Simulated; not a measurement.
# PdRb2Cl6, RPBE: a self-consistent calculation at fixed positions

Program: an electronic-structure code (development build), plane waves with its own PAW datasets. The cell is a slab in vacuum. It was generated, and needn't be a real material.

## Input

Lengths are in Å, energies in eV and positions fractional. Keys for the starting density, mixing and convergence are left out.

```yaml
crystal:
  lattice:
    - [7.247311, 0.0, 0.0]
    - [3.797325, -6.134277, 0.0]
    - [0.0, 0.0, 12.973738]
  atoms:
    - { symbol: Pd, position: [0.19528, 0.173965, 0.215721] }
    - { symbol: Rb, position: [0.549486, 0.515562, 0.317761] }
    - { symbol: Rb, position: [0.828603, 0.804867, 0.110605] }
    - { symbol: Cl, position: [0.486116, 0.01326, 0.327455] }
    - { symbol: Cl, position: [0.034145, 0.491213, 0.343799] }
    - { symbol: Cl, position: [0.839005, 0.345401, 0.108783] }
    - { symbol: Cl, position: [0.296398, 0.854036, 0.114076] }
    - { symbol: Cl, position: [0.291303, 0.336516, 0.109906] }
    - { symbol: Cl, position: [0.010197, 0.9947, 0.329984] }
kpoints:
  mp_grid: { grid: [3, 3, 1], shift: [0.0, 0.0, 0.0] }
magnetization:
  spin_polarized: false
scf:
  occupations: { method: fermi_dirac, width: 0.0905 }
  lower_state_search: "off"
hamiltonian:
  pseudopotentials: { kind: paw }
  xc: rpbe
basis:
  ecutwfc: 420
```

## Result

- Free energy: -20037.5779 eV per cell, -2226.3975 eV per atom (its zero depends on the PAW datasets)
- Energy extrapolated to zero smearing: -20037.5717 eV per cell
- Valence electrons: 78
- k-points at the start of the run: 5
- Spin: not polarised

Electrons near each atom are the smooth valence density's integral over a sphere (radii in Å: Pd 1.40, Rb 1.40, Cl 1.28). The spheres may overlap, only waves up to 11 Å⁻¹ are summed, and the values aren't ionic charges.

| Atom | Electrons |
|---|---|
| Pd 1 | 17.25 |
| Rb 2 | 7.45 |
| Rb 3 | 7.44 |
| Cl 4 | 6.19 |
| Cl 5 | 6.11 |
| Cl 6 | 6.13 |
| Cl 7 | 6.15 |
| Cl 8 | 6.32 |
| Cl 9 | 6.10 |

Long-wave Fourier components of the smooth valence density, as its integral over the cell times exp(-iG·r), in electrons:

| h k l | d, Å | Re | Im |
|---|---|---|---|
| 0 0 1 | 12.974 | 12.1 | -60.8 |
| 0 0 2 | 6.487 | -23.9 | -10.5 |
| 1 1 0 | 6.317 | -13.2 | -14.7 |
| 1 0 0 | 6.162 | 7.90 | -15.2 |
| 0 1 0 | 6.134 | 5.82 | -12.8 |
| 1 1 1 | 5.679 | -17.5 | 8.77 |
| 1 1 -1 | 5.679 | 9.54 | -13.5 |
| 1 0 1 | 5.566 | -11.4 | -8.78 |
| 1 0 -1 | 5.566 | 17.2 | 2.99 |
| 0 1 1 | 5.546 | -10.7 | -7.99 |
| 0 1 -1 | 5.546 | 13.9 | 3.88 |
| 1 1 2 | 4.526 | 2.80 | 17.0 |
| 1 1 -2 | 4.526 | 10.5 | 4.58 |
| 1 0 2 | 4.468 | -7.23 | 7.73 |

This state isn't known to be the ground state.
